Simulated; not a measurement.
# Si4Ru4Ho4, r2SCAN: a self-consistent calculation at fixed positions

Program: an electronic-structure code (development build), plane waves with its own PAW datasets. The cell is a known structure type with other elements put in, then strained and with its atoms displaced. It was generated, and needn't be a real material.

## Input

Lengths are in Å, energies in eV and positions fractional. Keys for the starting density, mixing and convergence are left out.

```yaml
crystal:
  lattice:
    - [6.966288, -0.001967, -0.075894]
    - [-0.001213, 4.239388, -0.011299]
    - [-0.083438, -0.020145, 7.591978]
  atoms:
    - { symbol: Si, position: [0.283184, 0.243028, 0.395122] }
    - { symbol: Si, position: [0.218677, 0.743378, 0.89744] }
    - { symbol: Si, position: [0.785238, 0.247625, 0.100711] }
    - { symbol: Si, position: [0.720947, 0.750473, 0.60063] }
    - { symbol: Ru, position: [0.150976, 0.248239, 0.073088] }
    - { symbol: Ru, position: [0.340531, 0.750313, 0.560494] }
    - { symbol: Ru, position: [0.660595, 0.245525, 0.429461] }
    - { symbol: Ru, position: [0.843597, 0.744485, 0.934928] }
    - { symbol: Ho, position: [0.009982, 0.245908, 0.685785] }
    - { symbol: Ho, position: [0.495078, 0.750108, 0.183839] }
    - { symbol: Ho, position: [0.496066, 0.250546, 0.814226] }
    - { symbol: Ho, position: [0.993447, 0.747514, 0.315243] }
kpoints:
  mp_grid: { grid: [3, 4, 3], shift: [0.5, 0.0, 0.5] }
magnetization:
  spin_polarized: false
scf:
  occupations: { method: fermi_dirac }
hamiltonian:
  pseudopotentials: { kind: paw }
  xc: r2scan
basis:
  ecutwfc: 500
```

## Result

- Free energy: -71439.2004 eV per cell, -5953.2667 eV per atom (its zero depends on the PAW datasets)
- Energy extrapolated to zero smearing: -71438.4173 eV per cell
- Valence electrons: 164
- k-points at the start of the run: 19
- Spin: not polarised

Electrons near each atom are the smooth valence density's integral over a sphere (radii in Å: Si 1.40, Ru 1.40, Ho 1.40). The spheres may overlap, only waves up to 11 Å⁻¹ are summed, and the values aren't ionic charges.

| Atom | Electrons |
|---|---|
| Si 1 | 3.55 |
| Si 2 | 3.49 |
| Si 3 | 3.56 |
| Si 4 | 3.48 |
| Ru 5 | 15.18 |
| Ru 6 | 15.18 |
| Ru 7 | 15.17 |
| Ru 8 | 15.17 |
| Ho 9 | 18.95 |
| Ho 10 | 18.96 |
| Ho 11 | 18.94 |
| Ho 12 | 18.98 |

Long-wave Fourier components of the smooth valence density, as its integral over the cell times exp(-iG·r), in electrons:

| h k l | d, Å | Re | Im |
|---|---|---|---|
| 0 0 1 | 7.590 | -0.12 | -1.43 |
| 1 0 0 | 6.965 | 1.02 | -1.14 |
| 1 0 -1 | 5.189 | -0.63 | 0.58 |
| 1 0 1 | 5.077 | 1.99 | 0.24 |
| 0 1 0 | 4.239 | 0.25 | 0.03 |
| 0 0 2 | 3.795 | -9.81 | 0.17 |
| 0 1 -1 | 3.710 | -34.2 | -0.09 |
| 0 1 1 | 3.693 | 32.6 | 0.06 |
| 1 -1 0 | 3.622 | 0.82 | 0.19 |
| 1 1 0 | 3.620 | -1.13 | -0.55 |
| 2 0 0 | 3.482 | 36.2 | 0.98 |
| 1 0 -2 | 3.364 | 22.3 | 1.67 |
| 1 0 2 | 3.302 | -22.2 | 0.12 |
| 1 1 -1 | 3.288 | -26.6 | -0.07 |

This state isn't known to be the ground state.
